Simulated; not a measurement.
# HgCl2, r2SCAN0: a self-consistent calculation at fixed positions

Program: an electronic-structure code (development build), plane waves with its own PAW datasets. The cell is a known structure type with other elements put in, at an estimated volume. It was generated, and needn't be a real material.

## Input

Lengths are in Å, energies in eV and positions fractional. Keys for the starting density, mixing and convergence are left out.

```yaml
crystal:
  lattice:
    - [3.898749, 0.0, 0.0]
    - [-1.949375, 3.376417, 0.0]
    - [-1.949375, 1.125469, 6.314067]
  atoms:
    - { symbol: Hg, position: [0.0, 0.0, 0.0] }
    - { symbol: Cl, position: [0.58833, 0.41167, 0.765] }
    - { symbol: Cl, position: [0.41167, 0.58833, 0.235] }
kpoints:
  mp_grid: { grid: [3, 3, 2], shift: [0, 0, 0] }
magnetization:
  spin_polarized: false
scf:
  occupations: { method: fermi_dirac, width: 0.0324 }
hamiltonian:
  pseudopotentials: { kind: paw }
  xc: r2scan0
basis:
  ecutwfc: 500
```

## Result

The hybrid ran on the mesh above. Its free energy and density were then corrected to a 5×5×3 mesh, by adding the change that an r2SCAN run showed between the two meshes.

- Free energy: -15994.0037 eV per cell, -5331.3346 eV per atom (its zero depends on the PAW datasets)
- Valence electrons: 34
- k-points at the start of the run: 8
- Spin: not polarised

Electrons near each atom are the smooth valence density's integral over a sphere (radii in Å: Hg 1.40, Cl 1.28). The spheres may overlap, only waves up to 11 Å⁻¹ are summed, and the values aren't ionic charges.

| Atom | Electrons |
|---|---|
| Hg 1 | 18.35 |
| Cl 2 | 6.19 |
| Cl 3 | 6.19 |

Long-wave Fourier components of the smooth valence density, as the integral over the cell of the density times exp(-iG·r), in electrons:

| h k l | d, Å | Re | Im |
|---|---|---|---|
| 0 0 1 | 6.314 | 18.7 | 0.00 |
| 0 1 0 | 3.324 | 6.68 | 0.00 |
| 1 0 0 | 3.324 | 6.68 | 0.00 |
| 1 -1 -1 | 3.324 | 6.68 | 0.00 |
| 0 1 1 | 3.180 | 16.4 | 0.00 |
| 1 0 -1 | 3.180 | 16.4 | 0.00 |
| 1 -1 0 | 3.180 | 16.4 | 0.00 |
| 0 0 2 | 3.157 | 5.70 | 0.00 |
| 0 1 -1 | 2.749 | 7.84 | 0.00 |
| 1 -1 -2 | 2.749 | 7.84 | 0.00 |
| 1 0 1 | 2.749 | 7.84 | 0.00 |
| 0 1 2 | 2.521 | 15.5 | 0.00 |
| 1 0 -2 | 2.521 | 15.5 | 0.00 |
| 1 -1 1 | 2.521 | 15.5 | 0.00 |

This state isn't known to be the ground state.
